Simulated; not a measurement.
# O2LiCr, a composed functional: a self-consistent calculation at fixed positions

Program: an electronic-structure code (development build), plane waves with its own PAW datasets. The cell is strained, with displaced atoms. It was generated, and needn't be a real material.

## Input

Lengths are in Å, energies in eV and positions fractional. Keys for the starting density, mixing and convergence are left out.

```yaml
crystal:
  lattice:
    - [2.849659, 0.026362, 0.012695]
    - [-1.401999, 2.484995, 0.025171]
    - [0.005831, -1.605099, 4.651747]
  atoms:
    - { symbol: O, position: [0.226892, 0.467468, 0.723358] }
    - { symbol: O, position: [0.750016, 0.50742, 0.269195] }
    - { symbol: Li, position: [0.995533, 0.002018, 0.001455] }
    - { symbol: Cr, position: [0.505313, 0.993083, 0.49819], spin: 3.0 }
kpoints:
  mp_grid: { grid: [7, 7, 4], shift: [0, 0, 0] }
magnetization:
  spin_polarized: true
scf:
  occupations: { method: fermi_dirac }
hamiltonian:
  pseudopotentials: { kind: paw }
  xc: { exchange: pbesol, correlation: pbesol, exx: { coeff: 0.29 } }
basis:
  ecutwfc: 420
```

## Result

- Free energy: -4691.7402 eV per cell, -1172.9351 eV per atom (its zero depends on the PAW datasets)
- Energy extrapolated to zero smearing: -4691.7402 eV per cell
- Valence electrons: 29
- k-points at the start of the run: 99
- Spin: collinear
- Total spin moment of the cell: about 3.0 μB

Electrons near each atom are the smooth valence density's integral over a sphere (radii in Å: O 0.95, Li 1.40, Cr 1.40). The spheres may overlap, only waves up to 11 Å⁻¹ are summed, and the values aren't ionic charges. The spin moments are the program's own, from other spheres that don't overlap.

| Atom | Electrons | Spin moment, μB |
|---|---|---|
| O 1 | 5.84 | 0.04 |
| O 2 | 5.84 | 0.04 |
| Li 3 | 3.54 | 0.00 |
| Cr 4 | 14.42 | 2.41 |

Long-wave Fourier components of the smooth valence density, as the integral over the cell of the density times exp(-iG·r), in electrons:

| h k l | d, Å | Re | Im |
|---|---|---|---|
| 0 0 1 | 4.671 | -10.7 | -0.19 |
| 1 0 0 | 2.465 | -5.80 | 0.35 |
| 0 1 -1 | 2.448 | -6.19 | -0.26 |
| 1 -1 0 | 2.421 | -5.84 | 0.68 |
| 0 1 0 | 2.372 | 2.02 | -0.28 |
| 0 0 2 | 2.336 | 2.31 | -0.19 |
| 1 0 -1 | 2.335 | 1.98 | -0.65 |
| 1 -1 1 | 2.314 | 1.98 | -0.58 |
| 1 0 1 | 2.052 | 14.5 | 0.47 |
| 1 -1 -1 | 2.016 | 14.2 | -0.69 |
| 0 1 -2 | 2.010 | 14.2 | 0.34 |
| 0 1 1 | 1.889 | -3.28 | -0.22 |
| 1 0 -2 | 1.845 | -3.46 | 0.44 |
| 1 -1 2 | 1.842 | -3.35 | 0.41 |

This state isn't known to be the ground state. A hybrid can settle in a wrong state on a partly filled d or f shell, so these values are doubtful.
